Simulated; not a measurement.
# Ni4W, a composed functional: a self-consistent calculation at fixed positions

Program: an electronic-structure code (development build), plane waves with its own PAW datasets. The cell matches entry 1523560 of the Crystallography Open Database, at 0.965 times its volume per atom.

## Input

Lengths are in Å, energies in eV and positions fractional. Keys for the starting density, mixing and convergence are left out.

```yaml
crystal:
  lattice:
    - [-2.83157456, 2.83157456, 1.75577389]
    - [2.83157456, -2.83157456, 1.75577389]
    - [2.83157456, 2.83157456, -1.75577389]
  atoms:
    - { symbol: Ni, position: [0.4, 0.2, 0.6], spin: 2.0 }
    - { symbol: Ni, position: [0.2, 0.6, 0.8], spin: -2.0 }
    - { symbol: Ni, position: [0.6, 0.8, 0.4], spin: 2.0 }
    - { symbol: Ni, position: [0.8, 0.4, 0.2], spin: -2.0 }
    - { symbol: W, position: [0.0, 0.0, 0.0], spin: 1.0 }
kpoints:
  mp_grid: { grid: [6, 6, 5], shift: [0, 0, 0] }
magnetization:
  spin_polarized: true
scf:
  occupations: { method: fermi_dirac }
hamiltonian:
  pseudopotentials: { kind: paw }
  xc: { exchange: pbe, correlation: pbe, exx: { coeff: 0.276 } }
basis:
  ecutwfc: 420
```

## Result

- Free energy: -33733.3870 eV per cell, -6746.6774 eV per atom (its zero depends on the PAW datasets)
- Energy extrapolated to zero smearing: -33733.3837 eV per cell
- Valence electrons: 86
- k-points at the start of the run: 92
- Spin: collinear
- Total spin moment of the cell: about 0.0 μB

Electrons near each atom are the smooth valence density's integral over a sphere (radii in Å: Ni 1.38, W 1.40). The spheres may overlap, only waves up to 11 Å⁻¹ are summed, and the values aren't ionic charges. The spin moments are the program's own, from other spheres that don't overlap.

| Atom | Electrons | Spin moment, μB |
|---|---|---|
| Ni 1 | 18.17 | 0.85 |
| Ni 2 | 18.29 | -0.01 |
| Ni 3 | 18.29 | 0.12 |
| Ni 4 | 18.16 | -0.91 |
| W 5 | 12.69 | -0.02 |

Long-wave Fourier components of the smooth valence density, as its integral over the cell times exp(-iG·r), in electrons:

| h k l | d, Å | Re | Im |
|---|---|---|---|
| 0 0 1 | 4.005 | -5.76 | 0.03 |
| 1 -1 0 | 4.005 | -5.74 | 0.12 |
| 0 1 0 | 2.984 | -6.45 | 0.11 |
| 0 1 -1 | 2.984 | -6.45 | 0.01 |
| 1 0 0 | 2.984 | -6.45 | -0.01 |
| 1 0 -1 | 2.984 | -6.45 | -0.11 |
| 1 -1 1 | 2.832 | -6.56 | -0.13 |
| 1 -1 -1 | 2.832 | -6.57 | 0.08 |
| 0 1 1 | 2.054 | -6.66 | -0.05 |
| 0 1 -2 | 2.054 | 46.8 | 0.00 |
| 1 0 1 | 2.054 | 46.8 | 0.00 |
| 1 0 -2 | 2.054 | -6.66 | 0.05 |
| 1 -2 0 | 2.054 | 46.8 | -0.01 |
| 1 -2 1 | 2.054 | -6.65 | 0.00 |

This state isn't known to be the ground state.
